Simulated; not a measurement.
# Pt4La4As4, PBE: a self-consistent calculation at fixed positions

Program: an electronic-structure code (development build), plane waves with its own PAW datasets. The cell is a known structure type with other elements put in, then strained and with its atoms displaced. It was generated, and needn't be a real material.

## Input

Lengths are in Å, energies in eV and positions fractional. Keys for the starting density, mixing and convergence are left out.

```yaml
crystal:
  lattice:
    - [7.460673, -0.033433, -0.059751]
    - [-0.020612, 4.81489, 0.017893]
    - [-0.063626, 0.030905, 8.214971]
  atoms:
    - { symbol: Pt, position: [0.708999, 0.248934, 0.604216] }
    - { symbol: Pt, position: [0.786976, 0.751246, 0.116652] }
    - { symbol: Pt, position: [0.218431, 0.261088, 0.920118] }
    - { symbol: Pt, position: [0.306973, 0.76741, 0.388388] }
    - { symbol: La, position: [0.488792, 0.241668, 0.192186] }
    - { symbol: La, position: [0.000466, 0.779531, 0.686865] }
    - { symbol: La, position: [0.982352, 0.234575, 0.304917] }
    - { symbol: La, position: [0.504409, 0.753053, 0.809877] }
    - { symbol: As, position: [0.809361, 0.24712, 0.911168] }
    - { symbol: As, position: [0.652439, 0.719608, 0.416238] }
    - { symbol: As, position: [0.346008, 0.259623, 0.557055] }
    - { symbol: As, position: [0.170793, 0.74519, 0.084992] }
kpoints:
  mp_grid: { grid: [3, 4, 3], shift: [0.0, 0.0, 0.0] }
magnetization:
  spin_polarized: false
scf:
  occupations: { method: gaussian, width: 0.1114 }
  lower_state_search: "off"
hamiltonian:
  pseudopotentials: { kind: paw }
  xc: pbe
basis:
  ecutwfc: 420
```

## Result

- Free energy: -94529.1817 eV per cell, -7877.4318 eV per atom (its zero depends on the PAW datasets)
- Energy extrapolated to zero smearing: -94529.1758 eV per cell
- Valence electrons: 176
- k-points at the start of the run: 19
- Spin: not polarised

Electrons near each atom are the smooth valence density's integral over a sphere (radii in Å: Pt 1.40, La 1.40, As 1.40). The spheres may overlap, only waves up to 11 Å⁻¹ are summed, and the values aren't ionic charges.

| Atom | Electrons |
|---|---|
| Pt 1 | 16.90 |
| Pt 2 | 16.86 |
| Pt 3 | 16.83 |
| Pt 4 | 16.93 |
| La 5 | 8.21 |
| La 6 | 8.11 |
| La 7 | 8.14 |
| La 8 | 8.13 |
| As 9 | 13.96 |
| As 10 | 14.02 |
| As 11 | 13.94 |
| As 12 | 13.97 |

Long-wave Fourier components of the smooth valence density, as the integral over the cell of the density times exp(-iG·r), in electrons:

| h k l | d, Å | Re | Im |
|---|---|---|---|
| 0 0 1 | 8.214 | -0.21 | -5.84 |
| 1 0 0 | 7.460 | -7.18 | 1.62 |
| 1 0 -1 | 5.566 | 28.3 | -2.65 |
| 1 0 1 | 5.480 | 20.0 | -1.36 |
| 0 1 0 | 4.815 | 0.01 | -0.47 |
| 0 1 1 | 4.167 | 32.8 | -0.36 |
| 0 1 -1 | 4.140 | -32.8 | -0.41 |
| 0 0 2 | 4.107 | 22.4 | 0.64 |
| 1 -1 0 | 4.061 | 0.65 | -1.46 |
| 1 1 0 | 4.029 | 3.67 | -0.44 |
| 2 0 0 | 3.730 | -45.3 | 2.72 |
| 1 -1 -1 | 3.662 | 3.77 | 5.18 |
| 1 0 -2 | 3.622 | -17.0 | -2.05 |
| 1 1 -1 | 3.621 | -3.01 | 0.27 |

This state isn't known to be the ground state.
